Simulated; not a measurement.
# TlBi, PBE: a self-consistent calculation at fixed positions

Program: an electronic-structure code (development build), plane waves with its own PAW datasets. The cell is a known structure type with other elements put in, then strained and with its atoms displaced. It was generated, and needn't be a real material.

## Input

Lengths are in Å, energies in eV and positions fractional. Keys for the starting density, mixing and convergence are left out.

```yaml
crystal:
  lattice:
    - [4.022939, 0.021313, 0.006952]
    - [0.021313, 4.009359, -0.005584]
    - [0.006952, -0.005584, 4.011287]
  atoms:
    - { symbol: Tl, position: [0.97534, 0.911225, 0.056287] }
    - { symbol: Bi, position: [0.393325, 0.590521, 0.480457] }
kpoints:
  mp_grid: { grid: [5, 5, 5], shift: [0.5, 0.5, 0.5] }
magnetization:
  spin_polarized: false
scf:
  occupations: { method: fermi_dirac }
  lower_state_search: "off"
hamiltonian:
  pseudopotentials: { kind: paw }
  xc: pbe
basis:
  ecutwfc: 420
```

## Result

- Free energy: -23839.7976 eV per cell, -11919.8988 eV per atom (its zero depends on the PAW datasets)
- Energy extrapolated to zero smearing: -23839.7711 eV per cell
- Valence electrons: 28
- k-points at the start of the run: 63
- Spin: not polarised

Electrons near each atom are the smooth valence density's integral over a sphere (radii in Å: Tl 1.40, Bi 1.40). The spheres may overlap, only waves up to 11 Å⁻¹ are summed, and the values aren't ionic charges.

| Atom | Electrons |
|---|---|
| Tl 1 | 11.33 |
| Bi 2 | 12.81 |

Long-wave Fourier components of the smooth valence density, as its integral over the cell times exp(-iG·r), in electrons:

| h k l | d, Å | Re | Im |
|---|---|---|---|
| 1 0 0 | 4.023 | 0.80 | -4.93 |
| 0 0 1 | 4.011 | -1.75 | -4.30 |
| 0 1 0 | 4.009 | -1.01 | 10.1 |
| 1 1 0 | 2.855 | 12.4 | 5.03 |
| 1 0 1 | 2.845 | 11.5 | 3.99 |
| 0 1 -1 | 2.840 | 9.64 | 0.41 |
| 1 0 -1 | 2.836 | 11.9 | 6.98 |
| 0 1 1 | 2.832 | 13.0 | -1.87 |
| 1 -1 0 | 2.825 | 8.29 | 4.41 |
| 1 1 1 | 2.326 | -0.88 | 0.49 |
| 1 1 -1 | 2.325 | -3.26 | 4.44 |
| 1 -1 1 | 2.314 | 2.37 | -8.82 |
| 1 -1 -1 | 2.305 | 2.41 | -5.24 |
| 2 0 0 | 2.011 | 4.64 | 5.43 |

This state isn't known to be the ground state.
